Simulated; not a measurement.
# Na4In2Sb2, PBE: a self-consistent calculation at fixed positions

Program: an electronic-structure code (development build), plane waves with its own PAW datasets. The cell is a known structure type with other elements put in, then strained and with its atoms displaced. It was generated, and needn't be a real material.

## Input

Lengths are in Å, energies in eV and positions fractional. Keys for the starting density, mixing and convergence are left out.

```yaml
crystal:
  lattice:
    - [4.663289, 3.97091, -0.001174]
    - [4.668414, -3.976936, -0.021992]
    - [0.014393, -0.015208, -5.799868]
  atoms:
    - { symbol: Na, position: [0.724906, 0.995044, 0.773289] }
    - { symbol: Na, position: [0.313395, 0.063364, 0.237241] }
    - { symbol: Na, position: [0.963923, 0.680796, 0.259259] }
    - { symbol: Na, position: [0.052814, 0.308591, 0.752395] }
    - { symbol: In, position: [0.51537, 0.51241, 0.032085] }
    - { symbol: In, position: [0.507581, 0.529898, 0.558019] }
    - { symbol: Sb, position: [0.180061, 0.768234, 0.737483] }
    - { symbol: Sb, position: [0.756255, 0.233224, 0.195513] }
kpoints:
  mp_grid: { grid: [3, 3, 3], shift: [0.0, 0.0, 0.0] }
magnetization:
  spin_polarized: false
scf:
  occupations: { method: fermi_dirac }
  lower_state_search: "off"
hamiltonian:
  pseudopotentials: { kind: paw }
  xc: pbe
basis:
  ecutwfc: 420
```

## Result

- Free energy: -30108.5635 eV per cell, -3763.5704 eV per atom (its zero depends on the PAW datasets)
- Energy extrapolated to zero smearing: -30108.4827 eV per cell
- Valence electrons: 92
- k-points at the start of the run: 14
- Spin: not polarised

Electrons near each atom are the smooth valence density's integral over a sphere (radii in Å: Na 1.40, In 1.40, Sb 1.40). The spheres may overlap, only waves up to 11 Å⁻¹ are summed, and the values aren't ionic charges.

| Atom | Electrons |
|---|---|
| Na 1 | 8.32 |
| Na 2 | 8.24 |
| Na 3 | 8.26 |
| Na 4 | 8.28 |
| In 5 | 11.81 |
| In 6 | 11.62 |
| Sb 7 | 13.26 |
| Sb 8 | 13.42 |

Long-wave Fourier components of the smooth valence density, as its integral over the cell times exp(-iG·r), in electrons:

| h k l | d, Å | Re | Im |
|---|---|---|---|
| 0 1 0 | 6.054 | -9.90 | -0.12 |
| 1 0 0 | 6.047 | -4.96 | 2.62 |
| 0 0 1 | 5.800 | 5.25 | 2.40 |
| 1 1 0 | 4.666 | 26.1 | 2.79 |
| 0 1 1 | 4.203 | -9.97 | -6.62 |
| 1 0 -1 | 4.187 | -12.0 | 1.02 |
| 1 0 1 | 4.184 | 9.33 | 9.80 |
| 0 1 -1 | 4.173 | 13.0 | -5.91 |
| 1 -1 0 | 3.974 | -4.24 | -2.95 |
| 1 1 1 | 3.644 | -0.27 | 5.52 |
| 1 1 -1 | 3.627 | 5.79 | -4.27 |
| 1 -1 -1 | 3.286 | 19.0 | -1.81 |
| 1 -1 1 | 3.270 | -23.3 | 3.04 |
| 0 2 0 | 3.027 | -0.81 | -8.79 |

This state isn't known to be the ground state.
